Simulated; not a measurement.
# BaLa2NiO5, a composed functional: a self-consistent calculation at fixed positions

Program: an electronic-structure code (development build), plane waves with its own PAW datasets. The cell is a known structure type with other elements put in, at an estimated volume. It was generated, and needn't be a real material.

## Input

Lengths are in Å, energies in eV and positions fractional. Keys for the starting density, mixing and convergence are left out.

```yaml
crystal:
  lattice:
    - [0.0, 6.01438974, 0.0]
    - [3.93198744, 0.0, 0.0]
    - [1.96599372, 3.00719487, -5.92503317]
  atoms:
    - { symbol: Ba, position: [0.0, 0.0, 0.0] }
    - { symbol: La, position: [0.7032, 0.2032, 0.5936] }
    - { symbol: La, position: [0.2968, 0.7968, 0.4064] }
    - { symbol: Ni, position: [0.5, 0.5, 0.0] }
    - { symbol: O, position: [0.112, 0.352, 0.296] }
    - { symbol: O, position: [0.592, 0.352, 0.296] }
    - { symbol: O, position: [0.888, 0.648, 0.704] }
    - { symbol: O, position: [0.408, 0.648, 0.704] }
    - { symbol: O, position: [0.5, 0.0, 0.0] }
kpoints:
  mp_grid: { grid: [4, 5, 3], shift: [0.0, 0.0, 0.0] }
magnetization:
  spin_polarized: false
scf:
  occupations: { method: fermi_dirac }
  lower_state_search: "off"
hamiltonian:
  pseudopotentials: { kind: paw }
  xc: { exchange: { pbe: 0.71, slater: 0.29 }, correlation: vwn5 }
basis:
  ecutwfc: 420
```

## Result

- Free energy: -27140.2744 eV per cell, -3015.5860 eV per atom (its zero depends on the PAW datasets)
- Energy extrapolated to zero smearing: -27140.1857 eV per cell
- Valence electrons: 80
- k-points at the start of the run: 31
- Spin: not polarised

Electrons near each atom are the smooth valence density's integral over a sphere (radii in Å: Ba 1.40, La 1.40, Ni 1.38, O 0.95). The spheres may overlap, only waves up to 11 Å⁻¹ are summed, and the values aren't ionic charges.

| Atom | Electrons |
|---|---|
| Ba 1 | 7.36 |
| La 2 | 8.37 |
| La 3 | 8.37 |
| Ni 4 | 17.66 |
| O 5 | 5.65 |
| O 6 | 5.65 |
| O 7 | 5.65 |
| O 8 | 5.65 |
| O 9 | 5.73 |

Long-wave Fourier components of the smooth valence density, as its integral over the cell times exp(-iG·r), in electrons:

| h k l | d, Å | Re | Im |
|---|---|---|---|
| 0 0 1 | 5.925 | 9.35 | 0.00 |
| 1 0 0 | 5.363 | -20.4 | 0.00 |
| 1 0 1 | 5.363 | -20.4 | 0.00 |
| 0 1 0 | 3.732 | -14.0 | 0.00 |
| 0 1 1 | 3.732 | -14.0 | 0.00 |
| 1 0 2 | 3.302 | -6.35 | 0.00 |
| 1 0 -1 | 3.302 | -6.35 | 0.00 |
| 1 1 1 | 3.291 | 4.88 | 0.00 |
| 1 -1 0 | 3.291 | 4.88 | 0.00 |
| 2 0 1 | 3.007 | 11.5 | 0.00 |
| 0 0 2 | 2.962 | 9.24 | 0.00 |
| 1 1 0 | 2.877 | 18.1 | 0.00 |
| 1 -1 1 | 2.877 | 18.1 | 0.00 |
| 1 1 2 | 2.877 | 18.1 | 0.00 |

This state isn't known to be the ground state.
